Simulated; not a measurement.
# PrPb3, PBE: a self-consistent calculation at fixed positions

Program: an electronic-structure code (development build), plane waves with its own PAW datasets. The cell is strained, with displaced atoms. It was generated, and needn't be a real material.

## Input

Lengths are in Å, energies in eV and positions fractional. Keys for the starting density, mixing and convergence are left out.

```yaml
crystal:
  lattice:
    - [4.784557, 0.0043, -4.1e-05]
    - [0.0043, 4.791274, -0.000829]
    - [-4.1e-05, -0.000829, 4.790144]
  atoms:
    - { symbol: Pr, position: [0.977639, 0.97359, 0.998811] }
    - { symbol: Pb, position: [0.047097, 0.50533, 0.439597] }
    - { symbol: Pb, position: [0.448657, 0.052451, 0.49892] }
    - { symbol: Pb, position: [0.451636, 0.504161, 0.983186] }
kpoints:
  mp_grid: { grid: [4, 4, 4], shift: [0.5, 0.5, 0.5] }
magnetization:
  spin_polarized: false
scf:
  occupations: { method: fermi_dirac }
  lower_state_search: "off"
hamiltonian:
  pseudopotentials: { kind: paw }
  xc: pbe
basis:
  ecutwfc: 420
```

## Result

- Free energy: -42654.0049 eV per cell, -10663.5012 eV per atom (its zero depends on the PAW datasets)
- Energy extrapolated to zero smearing: -42653.7847 eV per cell
- Valence electrons: 55
- k-points at the start of the run: 32
- Spin: not polarised

Electrons near each atom are the smooth valence density's integral over a sphere (radii in Å: Pr 1.40, Pb 1.40). The spheres may overlap, only waves up to 11 Å⁻¹ are summed, and the values aren't ionic charges.

| Atom | Electrons |
|---|---|
| Pr 1 | 10.48 |
| Pb 2 | 12.18 |
| Pb 3 | 12.14 |
| Pb 4 | 12.15 |

Long-wave Fourier components of the smooth valence density, as the integral over the cell of the density times exp(-iG·r), in electrons:

| h k l | d, Å | Re | Im |
|---|---|---|---|
| 0 1 0 | 4.791 | -2.35 | -1.30 |
| 0 0 1 | 4.790 | -0.96 | -2.84 |
| 1 0 0 | 4.785 | -1.18 | -8.39 |
| 1 1 0 | 3.389 | -2.09 | 7.02 |
| 0 1 -1 | 3.388 | -2.19 | 1.57 |
| 0 1 1 | 3.387 | -2.06 | 5.96 |
| 1 0 -1 | 3.385 | -0.40 | 7.06 |
| 1 0 1 | 3.385 | -1.72 | -0.44 |
| 1 -1 0 | 3.382 | -0.40 | -0.43 |
| 1 1 -1 | 2.767 | 23.5 | -1.91 |
| 1 1 1 | 2.766 | 24.7 | 4.41 |
| 1 -1 1 | 2.763 | 23.2 | 7.73 |
| 1 -1 -1 | 2.763 | 22.5 | 1.36 |
| 0 2 0 | 2.396 | 19.4 | -2.94 |

This state isn't known to be the ground state. Spin polarisation was switched off, and a magnetic state may lie much lower.
